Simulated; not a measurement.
# CuO2, B3LYP: a self-consistent calculation at fixed positions

Program: an electronic-structure code (development build), plane waves with its own PAW datasets. The cell is strained, with displaced atoms. It was generated, and needn't be a real material.

## Input

Lengths are in Å, energies in eV and positions fractional. Keys for the starting density, mixing and convergence are left out.

```yaml
crystal:
  lattice:
    - [-0.056874, 0.018833, 2.591996]
    - [5.55693, -0.005929, 1.17725]
    - [0.01861, 3.516532, -1.270818]
  atoms:
    - { symbol: Cu, position: [0.298731, 0.494812, 0.465118], spin: 1.0 }
    - { symbol: O, position: [0.818685, 0.303533, 0.514867] }
    - { symbol: O, position: [0.687647, 0.680786, 0.507757] }
kpoints:
  mp_grid: { grid: [7, 3, 5], shift: [0, 0, 0] }
magnetization:
  spin_polarized: true
scf:
  occupations: { method: fermi_dirac }
hamiltonian:
  pseudopotentials: { kind: paw }
  xc: b3lyp
basis:
  ecutwfc: 420
```

## Result

- Free energy: -7763.4938 eV per cell, -2587.8313 eV per atom (its zero depends on the PAW datasets)
- Energy extrapolated to zero smearing: -7763.4936 eV per cell
- Valence electrons: 31
- k-points at the start of the run: 53
- Spin: collinear
- Total spin moment of the cell: about 1.0 μB

Electrons near each atom are the smooth valence density's integral over a sphere (radii in Å: Cu 1.40, O 0.95). The spheres may overlap, only waves up to 11 Å⁻¹ are summed, and the values aren't ionic charges. The spin moments are the program's own, from other spheres that don't overlap.

| Atom | Electrons | Spin moment, μB |
|---|---|---|
| Cu 1 | 21.93 | 0.18 |
| O 2 | 5.79 | 0.44 |
| O 3 | 5.83 | 0.19 |

Long-wave Fourier components of the smooth valence density, as its integral over the cell times exp(-iG·r), in electrons:

| h k l | d, Å | Re | Im |
|---|---|---|---|
| 0 1 0 | 5.581 | -21.2 | -0.68 |
| 0 0 1 | 3.526 | -24.6 | -2.59 |
| 0 1 -1 | 2.988 | 17.2 | -2.30 |
| 0 1 1 | 2.974 | 17.3 | 3.51 |
| 0 2 0 | 2.791 | 7.87 | 0.27 |
| 1 0 0 | 2.407 | -3.80 | -5.40 |
| 1 0 -1 | 2.384 | 6.80 | 4.22 |
| 1 1 0 | 2.365 | 3.54 | 6.98 |
| 1 1 -1 | 2.346 | -6.43 | -6.07 |
| 0 2 -1 | 2.194 | -7.15 | 2.72 |
| 0 2 1 | 2.183 | -6.88 | -3.29 |
| 1 -1 0 | 2.083 | 3.95 | 11.2 |
| 1 -1 -1 | 2.065 | -6.14 | -9.84 |
| 1 2 0 | 2.003 | -2.43 | -13.3 |

This state isn't known to be the ground state.
